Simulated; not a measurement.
# TiCr2Cl6, PBE +U: a self-consistent calculation at fixed positions

Program: an electronic-structure code (development build), plane waves with its own PAW datasets. The cell is a known structure type with other elements put in, at an estimated volume. It was generated, and needn't be a real material.

## Input

Lengths are in Å, energies in eV and positions fractional. Keys for the starting density, mixing and convergence are left out.

```yaml
crystal:
  lattice:
    - [0.0, 4.65391569, 4.65391569]
    - [4.65391569, 0.0, 4.65391569]
    - [4.65391569, 4.65391569, 0.0]
  symmetry: { detect: false, time_reversal: true }
  atoms:
    - { symbol: Ti, position: [0.0, 0.0, 0.0], spin: 1.0 }
    - { symbol: Cr, position: [0.25, 0.25, 0.25], spin: 3.0 }
    - { symbol: Cr, position: [0.75, 0.75, 0.75], spin: 3.0 }
    - { symbol: Cl, position: [0.77, 0.23, 0.23] }
    - { symbol: Cl, position: [0.23, 0.77, 0.23] }
    - { symbol: Cl, position: [0.23, 0.77, 0.77] }
    - { symbol: Cl, position: [0.77, 0.23, 0.77] }
    - { symbol: Cl, position: [0.23, 0.23, 0.77] }
    - { symbol: Cl, position: [0.77, 0.77, 0.23] }
kpoints:
  mp_grid: { grid: [4, 4, 4], shift: [0.0, 0.0, 0.0] }
magnetization:
  spin_polarized: true
scf:
  occupations: { method: fermi_dirac }
  lower_state_search: standard
hamiltonian:
  pseudopotentials: { kind: paw }
  xc: pbe
  hubbard:
    projectors: all-electron-ortho-atomic
    sites:
      - { species: Cr, l: d, u_eff: 4.15 }
      - { species: Ti, l: d, u_eff: 3.49 }
      - { species: Cl, l: p, u_eff: 0.0 }
    v: [{ species: [Cr, Cl], l: [d, p], v: 1.2, r_cut: 3.955 }]
basis:
  ecutwfc: 420
```

## Result

- Free energy: -15732.0052 eV per cell, -1748.0006 eV per atom (its zero depends on the PAW datasets)
- Energy extrapolated to zero smearing: -15732.0048 eV per cell
- Valence electrons: 82
- k-points at the start of the run: 36
- Spin: collinear
- Total spin moment of the cell: about 0.0 μB

Electrons near each atom are the smooth valence density's integral over a sphere (radii in Å: Ti 1.40, Cr 1.40, Cl 1.28). The spheres may overlap, only waves up to 11 Å⁻¹ are summed, and the values aren't ionic charges. The spin moments are the program's own, from other spheres that don't overlap.

| Atom | Electrons | Spin moment, μB |
|---|---|---|
| Ti 1 | 12.28 | 0.00 |
| Cr 2 | 12.66 | 4.64 |
| Cr 3 | 12.66 | -4.64 |
| Cl 4 | 6.36 | 0.00 |
| Cl 5 | 6.36 | 0.00 |
| Cl 6 | 6.36 | 0.00 |
| Cl 7 | 6.36 | 0.00 |
| Cl 8 | 6.36 | 0.00 |
| Cl 9 | 6.36 | 0.00 |

Long-wave Fourier components of the smooth valence density, as its integral over the cell times exp(-iG·r), in electrons:

| h k l | d, Å | Re | Im |
|---|---|---|---|
| 0 0 1 | 5.374 | 14.1 | 0.00 |
| 0 1 0 | 5.374 | 14.1 | 0.00 |
| 1 0 0 | 5.374 | 14.1 | 0.00 |
| 1 1 1 | 5.374 | 14.1 | 0.00 |
| 0 1 1 | 4.654 | -2.81 | 0.00 |
| 1 0 1 | 4.654 | -2.81 | 0.00 |
| 1 1 0 | 4.654 | -2.81 | 0.00 |
| 1 2 1 | 3.291 | 20.2 | 0.00 |
| 2 1 1 | 3.291 | 20.2 | 0.00 |
| 0 1 -1 | 3.291 | 20.2 | 0.00 |
| 1 0 -1 | 3.291 | 20.2 | 0.00 |
| 1 1 2 | 3.291 | 20.2 | 0.00 |
| 1 -1 0 | 3.291 | 20.2 | 0.00 |
| 0 1 2 | 2.806 | 6.04 | 0.00 |

This state isn't known to be the ground state.
